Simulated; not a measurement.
# F3VDy, r2SCAN +U: a self-consistent calculation at fixed positions

Program: an electronic-structure code (development build), plane waves with its own PAW datasets. The cell is a known structure type with other elements put in, at an estimated volume. It was generated, and needn't be a real material.

## Input

Lengths are in Å, energies in eV and positions fractional. Keys for the starting density, mixing and convergence are left out.

```yaml
crystal:
  lattice:
    - [4.016867, 0.0, 0.0]
    - [0.0, 4.016867, 0.0]
    - [0.0, 0.0, 4.016867]
  atoms:
    - { symbol: F, position: [0.5, 0.5, 0.0], spin: 0.0 }
    - { symbol: F, position: [0.0, 0.5, 0.5], spin: 0.0 }
    - { symbol: F, position: [0.5, 0.0, 0.5], spin: 0.0 }
    - { symbol: V, position: [0.5, 0.5, 0.5], spin: 2.0 }
    - { symbol: Dy, position: [0.0, 0.0, 0.0], spin: 5.0 }
kpoints:
  mp_grid: { grid: [5, 5, 5], shift: [0.0, 0.0, 0.0] }
magnetization:
  spin_polarized: true
scf:
  occupations: { method: fermi_dirac }
hamiltonian:
  pseudopotentials: { kind: paw }
  xc: r2scan
  hubbard:
    projectors: all-electron-ortho-atomic
    sites:
      - { species: Dy, l: f, u_eff: 7.25 }
      - { species: V, l: d, u_eff: 5.72 }
    double_counting: amf
basis:
  ecutwfc: 500
```

## Result

- Free energy: -15979.6707 eV per cell, -3195.9341 eV per atom (its zero depends on the PAW datasets)
- Energy extrapolated to zero smearing: -15979.6442 eV per cell
- Valence electrons: 54
- k-points at the start of the run: 63 (the crystal's symmetry wasn't imposed)
- Spin: collinear
- Total spin moment of the cell: about 1.3 μB

Electrons near each atom are the smooth valence density's integral over a sphere (radii in Å: F 0.96, V 1.40, Dy 1.40). The spheres may overlap, only waves up to 11 Å⁻¹ are summed, and the values aren't ionic charges. The spin moments are the program's own, from other spheres that don't overlap.

| Atom | Electrons | Spin moment, μB |
|---|---|---|
| F 1 | 6.80 | 0.07 |
| F 2 | 6.80 | 0.01 |
| F 3 | 6.80 | 0.01 |
| V 4 | 12.70 | 0.70 |
| Dy 5 | 17.94 | 0.10 |

Long-wave Fourier components of the smooth valence density, as its integral over the cell times exp(-iG·r), in electrons:

| h k l | d, Å | Re | Im |
|---|---|---|---|
| 0 0 1 | 4.017 | -0.84 | 0.00 |
| 0 1 0 | 4.017 | -0.86 | 0.00 |
| 1 0 0 | 4.017 | -0.85 | 0.00 |
| 0 1 1 | 2.840 | 15.1 | 0.00 |
| 0 1 -1 | 2.840 | 15.1 | 0.00 |
| 1 0 1 | 2.840 | 15.1 | 0.00 |
| 1 0 -1 | 2.840 | 15.1 | 0.00 |
| 1 1 0 | 2.840 | 15.1 | 0.00 |
| 1 -1 0 | 2.840 | 15.1 | 0.00 |
| 1 1 1 | 2.319 | 17.4 | 0.00 |
| 1 1 -1 | 2.319 | 17.4 | 0.00 |
| 1 -1 1 | 2.319 | 17.4 | 0.00 |
| 1 -1 -1 | 2.319 | 17.4 | 0.00 |
| 0 0 2 | 2.008 | 26.9 | 0.00 |

This state isn't known to be the ground state. An open f shell has many self-consistent states, and a run often ends in a higher one.
